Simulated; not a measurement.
# Si2Ru2Er, PBE: a self-consistent calculation at fixed positions

Program: an electronic-structure code (development build), plane waves with its own PAW datasets. The cell matches entry 1528010 of the Crystallography Open Database, at 1.006 times its volume per atom.

## Input

Lengths are in Å, energies in eV and positions fractional. Keys for the starting density, mixing and convergence are left out.

```yaml
crystal:
  lattice:
    - [0.0, 4.034241, 0.0]
    - [4.034241, 0.0, 0.0]
    - [2.017121, 2.017121, -4.916544]
  atoms:
    - { symbol: Si, position: [0.378, 0.378, 0.244] }
    - { symbol: Si, position: [0.622, 0.622, 0.756] }
    - { symbol: Ru, position: [0.75, 0.25, 0.5] }
    - { symbol: Ru, position: [0.25, 0.75, 0.5] }
    - { symbol: Er, position: [0.0, 0.0, 0.0] }
kpoints:
  mp_grid: { grid: [5, 5, 4], shift: [0.5, 0.5, 0.0] }
magnetization:
  spin_polarized: false
scf:
  occupations: { method: fermi_dirac }
  lower_state_search: "off"
hamiltonian:
  pseudopotentials: { kind: paw }
  xc: pbe
basis:
  ecutwfc: 420
```

## Result

- Free energy: -25118.9998 eV per cell, -5023.8000 eV per atom (its zero depends on the PAW datasets)
- Energy extrapolated to zero smearing: -25118.6800 eV per cell
- Valence electrons: 62
- k-points at the start of the run: 33
- Spin: not polarised

Electrons near each atom are the smooth valence density's integral over a sphere (radii in Å: Si 1.40, Ru 1.40, Er 1.40). The spheres may overlap, only waves up to 11 Å⁻¹ are summed, and the values aren't ionic charges.

| Atom | Electrons |
|---|---|
| Si 1 | 4.06 |
| Si 2 | 4.06 |
| Ru 3 | 15.51 |
| Ru 4 | 15.51 |
| Er 5 | 20.03 |

Long-wave Fourier components of the smooth valence density, as its integral over the cell times exp(-iG·r), in electrons:

| h k l | d, Å | Re | Im |
|---|---|---|---|
| 0 0 1 | 4.917 | -7.77 | 0.00 |
| 0 1 0 | 3.732 | 13.9 | 0.00 |
| 1 0 0 | 3.732 | 13.9 | 0.00 |
| 0 1 1 | 3.732 | 13.9 | 0.00 |
| 1 0 1 | 3.732 | 13.9 | 0.00 |
| 1 1 1 | 2.853 | -2.51 | 0.00 |
| 1 -1 0 | 2.853 | -2.51 | 0.00 |
| 0 1 2 | 2.544 | 13.7 | 0.00 |
| 0 1 -1 | 2.544 | 13.7 | 0.00 |
| 1 0 2 | 2.544 | 13.7 | 0.00 |
| 1 0 -1 | 2.544 | 13.7 | 0.00 |
| 1 1 0 | 2.467 | 28.2 | 0.00 |
| 1 1 2 | 2.467 | 28.2 | 0.00 |
| 1 -1 1 | 2.467 | 28.2 | 0.00 |

This state isn't known to be the ground state.
